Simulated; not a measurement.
# Rb4O5Cs2Fe2, PBE: a self-consistent calculation at fixed positions

Program: an electronic-structure code (development build), plane waves with its own PAW datasets. The cell is a known structure type with other elements put in, at an estimated volume. It was generated, and needn't be a real material.

## Input

Lengths are in Å, energies in eV and positions fractional. Keys for the starting density, mixing and convergence are left out.

```yaml
crystal:
  lattice:
    - [3.61121, 5.811934, 0.0]
    - [3.61121, -5.811934, 0.0]
    - [0.219409, 0.0, -7.140435]
  atoms:
    - { symbol: Rb, position: [0.7781, 0.2219, 0.0] }
    - { symbol: Rb, position: [0.2219, 0.7781, 0.0] }
    - { symbol: O, position: [0.5715, 0.8597, 0.7742] }
    - { symbol: O, position: [0.1403, 0.4285, 0.2258] }
    - { symbol: O, position: [0.4285, 0.1403, 0.2258] }
    - { symbol: O, position: [0.8597, 0.5715, 0.7742] }
    - { symbol: Cs, position: [0.3285, 0.3285, 0.8064] }
    - { symbol: Cs, position: [0.6715, 0.6715, 0.1936] }
    - { symbol: Fe, position: [0.1931, 0.1931, 0.3183] }
    - { symbol: Fe, position: [0.8069, 0.8069, 0.6817] }
    - { symbol: O, position: [0.0, 0.0, 0.5] }
    - { symbol: Rb, position: [0.2455, 0.7545, 0.5] }
    - { symbol: Rb, position: [0.7545, 0.2455, 0.5] }
kpoints:
  mp_grid: { grid: [3, 3, 3], shift: [0.0, 0.0, 0.5] }
magnetization:
  spin_polarized: false
scf:
  occupations: { method: fermi_dirac }
  lower_state_search: "off"
hamiltonian:
  pseudopotentials: { kind: paw }
  xc: pbe
basis:
  ecutwfc: 420
```

## Result

- Free energy: -36209.0501 eV per cell, -2785.3115 eV per atom (its zero depends on the PAW datasets)
- Energy extrapolated to zero smearing: -36208.7519 eV per cell
- Valence electrons: 116
- k-points at the start of the run: 10
- Spin: not polarised

Electrons near each atom are the smooth valence density's integral over a sphere (radii in Å: Rb 1.40, O 0.95, Cs 1.40, Fe 1.40). The spheres may overlap, only waves up to 11 Å⁻¹ are summed, and the values aren't ionic charges.

| Atom | Electrons |
|---|---|
| Rb 1 | 7.53 |
| Rb 2 | 7.53 |
| O 3 | 5.55 |
| O 4 | 5.55 |
| O 5 | 5.55 |
| O 6 | 5.55 |
| Cs 7 | 6.70 |
| Cs 8 | 6.70 |
| Fe 9 | 16.06 |
| Fe 10 | 16.06 |
| O 11 | 5.59 |
| Rb 12 | 7.50 |
| Rb 13 | 7.50 |

Long-wave Fourier components of the smooth valence density, as its integral over the cell times exp(-iG·r), in electrons:

| h k l | d, Å | Re | Im |
|---|---|---|---|
| 0 0 1 | 7.140 | -9.68 | 0.00 |
| 0 1 0 | 6.133 | 9.48 | 0.00 |
| 1 0 0 | 6.133 | 9.48 | 0.00 |
| 1 -1 0 | 5.812 | 14.7 | 0.00 |
| 0 1 1 | 4.713 | -37.3 | 0.00 |
| 1 0 1 | 4.713 | -37.3 | 0.00 |
| 0 1 -1 | 4.593 | 17.8 | 0.00 |
| 1 0 -1 | 4.593 | 17.8 | 0.00 |
| 1 -1 1 | 4.508 | -13.1 | 0.00 |
| 1 -1 -1 | 4.508 | -13.1 | 0.00 |
| 1 1 0 | 3.610 | -16.1 | 0.00 |
| 0 0 2 | 3.570 | -16.1 | 0.00 |
| 2 -1 0 | 3.414 | 7.96 | 0.00 |
| 1 -2 0 | 3.414 | 7.96 | 0.00 |

This state isn't known to be the ground state.
